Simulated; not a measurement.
# Mo8Lu4Cd2, r2SCAN: a self-consistent calculation at fixed positions

Program: an electronic-structure code (development build), plane waves with its own PAW datasets. The cell is a known structure type with other elements put in, at an estimated volume. It was generated, and needn't be a real material.

## Input

Lengths are in Å, energies in eV and positions fractional. Keys for the starting density, mixing and convergence are left out.

```yaml
crystal:
  lattice:
    - [0.0, 5.18574, 5.18574]
    - [5.18574, 0.0, 5.18574]
    - [5.18574, 5.18574, 0.0]
  atoms:
    - { symbol: Mo, position: [0.378, 0.378, 0.378] }
    - { symbol: Mo, position: [0.384, 0.872, 0.872] }
    - { symbol: Mo, position: [0.378, 0.378, 0.866] }
    - { symbol: Mo, position: [0.872, 0.384, 0.872] }
    - { symbol: Mo, position: [0.866, 0.378, 0.378] }
    - { symbol: Mo, position: [0.872, 0.872, 0.872] }
    - { symbol: Mo, position: [0.378, 0.866, 0.378] }
    - { symbol: Mo, position: [0.872, 0.872, 0.384] }
    - { symbol: Lu, position: [0.625, 0.625, 0.625] }
    - { symbol: Lu, position: [0.125, 0.625, 0.625] }
    - { symbol: Lu, position: [0.625, 0.625, 0.125] }
    - { symbol: Lu, position: [0.625, 0.125, 0.625] }
    - { symbol: Cd, position: [0.0, 0.0, 0.0] }
    - { symbol: Cd, position: [0.25, 0.25, 0.25] }
kpoints:
  mp_grid: { grid: [3, 3, 3], shift: [0.0, 0.0, 0.0] }
magnetization:
  spin_polarized: false
scf:
  occupations: { method: gaussian, width: 0.0109 }
  lower_state_search: "off"
hamiltonian:
  pseudopotentials: { kind: paw }
  xc: r2scan
basis:
  ecutwfc: 500
```

## Result

- Free energy: -115213.5330 eV per cell, -8229.5381 eV per atom (its zero depends on the PAW datasets)
- Energy extrapolated to zero smearing: -115213.5326 eV per cell
- Valence electrons: 252
- k-points at the start of the run: 4
- Spin: not polarised

Electrons near each atom are the smooth valence density's integral over a sphere (radii in Å: Mo 1.40, Lu 1.40, Cd 1.40). The spheres may overlap, only waves up to 11 Å⁻¹ are summed, and the values aren't ionic charges.

| Atom | Electrons |
|---|---|
| Mo 1 | 12.87 |
| Mo 2 | 12.87 |
| Mo 3 | 12.87 |
| Mo 4 | 12.87 |
| Mo 5 | 12.87 |
| Mo 6 | 12.87 |
| Mo 7 | 12.87 |
| Mo 8 | 12.87 |
| Lu 9 | 23.79 |
| Lu 10 | 23.79 |
| Lu 11 | 23.79 |
| Lu 12 | 23.79 |
| Cd 13 | 19.81 |
| Cd 14 | 19.81 |

Long-wave Fourier components of the smooth valence density, as its integral over the cell times exp(-iG·r), in electrons:

| h k l | d, Å | Re | Im |
|---|---|---|---|
| 0 0 1 | 5.988 | -15.8 | 15.8 |
| 0 1 0 | 5.988 | -15.8 | 15.8 |
| 1 0 0 | 5.988 | -15.8 | 15.8 |
| 1 1 1 | 5.988 | -15.8 | -15.8 |
| 0 1 -1 | 3.667 | 30.3 | 0.00 |
| 1 0 -1 | 3.667 | 30.3 | 0.00 |
| 1 1 2 | 3.667 | 30.3 | 0.00 |
| 1 -1 0 | 3.667 | 30.3 | 0.00 |
| 1 2 1 | 3.667 | 30.3 | 0.00 |
| 2 1 1 | 3.667 | 30.3 | 0.00 |
| 0 1 2 | 3.127 | 38.3 | 38.3 |
| 0 2 1 | 3.127 | 38.3 | 38.3 |
| 1 0 2 | 3.127 | 38.3 | 38.3 |
| 1 1 -1 | 3.127 | 38.3 | -38.3 |

This state isn't known to be the ground state.
